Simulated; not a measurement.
# Lu2Br2Be2, PBE: a self-consistent calculation at fixed positions

Program: an electronic-structure code (development build), plane waves with its own PAW datasets. The cell is a known structure type with other elements put in, at an estimated volume. It was generated, and needn't be a real material.

## Input

Lengths are in Å, energies in eV and positions fractional. Keys for the starting density, mixing and convergence are left out.

```yaml
crystal:
  lattice:
    - [3.783675, 0.0, 0.0]
    - [0.0, 3.783675, 0.0]
    - [0.0, 0.0, 8.39633]
  atoms:
    - { symbol: Lu, position: [0.75, 0.75, 0.36724] }
    - { symbol: Lu, position: [0.25, 0.25, 0.63276] }
    - { symbol: Br, position: [0.25, 0.25, 0.1718] }
    - { symbol: Br, position: [0.75, 0.75, 0.8282] }
    - { symbol: Be, position: [0.75, 0.25, 0.5] }
    - { symbol: Be, position: [0.25, 0.75, 0.5] }
kpoints:
  mp_grid: { grid: [5, 5, 2], shift: [0.5, 0.5, 0.0] }
magnetization:
  spin_polarized: false
scf:
  occupations: { method: gaussian, width: 0.0108 }
  lower_state_search: "off"
hamiltonian:
  pseudopotentials: { kind: paw }
  xc: pbe
basis:
  ecutwfc: 420
```

## Result

- Free energy: -35212.3502 eV per cell, -5868.7250 eV per atom (its zero depends on the PAW datasets)
- Energy extrapolated to zero smearing: -35212.3498 eV per cell
- Valence electrons: 68
- k-points at the start of the run: 12
- Spin: not polarised

Electrons near each atom are the smooth valence density's integral over a sphere (radii in Å: Lu 1.40, Br 1.40, Be 1.31). The spheres may overlap, only waves up to 11 Å⁻¹ are summed, and the values aren't ionic charges.

| Atom | Electrons |
|---|---|
| Lu 1 | 23.36 |
| Lu 2 | 23.36 |
| Br 3 | 6.04 |
| Br 4 | 6.04 |
| Be 5 | 2.78 |
| Be 6 | 2.78 |

Long-wave Fourier components of the smooth valence density, as its integral over the cell times exp(-iG·r), in electrons:

| h k l | d, Å | Re | Im |
|---|---|---|---|
| 0 0 1 | 8.396 | -29.3 | 0.00 |
| 0 0 2 | 4.198 | -6.08 | 0.00 |
| 0 1 1 | 3.450 | 21.0 | 0.00 |
| 0 1 -1 | 3.450 | -21.0 | 0.00 |
| 1 0 1 | 3.450 | 21.0 | 0.00 |
| 1 0 -1 | 3.450 | -21.0 | 0.00 |
| 0 1 2 | 2.811 | -37.1 | 0.00 |
| 0 1 -2 | 2.811 | 37.1 | 0.00 |
| 1 0 2 | 2.811 | -37.1 | 0.00 |
| 1 0 -2 | 2.811 | 37.1 | 0.00 |
| 0 0 3 | 2.799 | 20.3 | 0.00 |
| 1 1 0 | 2.675 | -35.6 | 0.00 |
| 1 -1 0 | 2.675 | 35.6 | 0.00 |
| 1 1 1 | 2.549 | 18.3 | 0.00 |

This state isn't known to be the ground state.
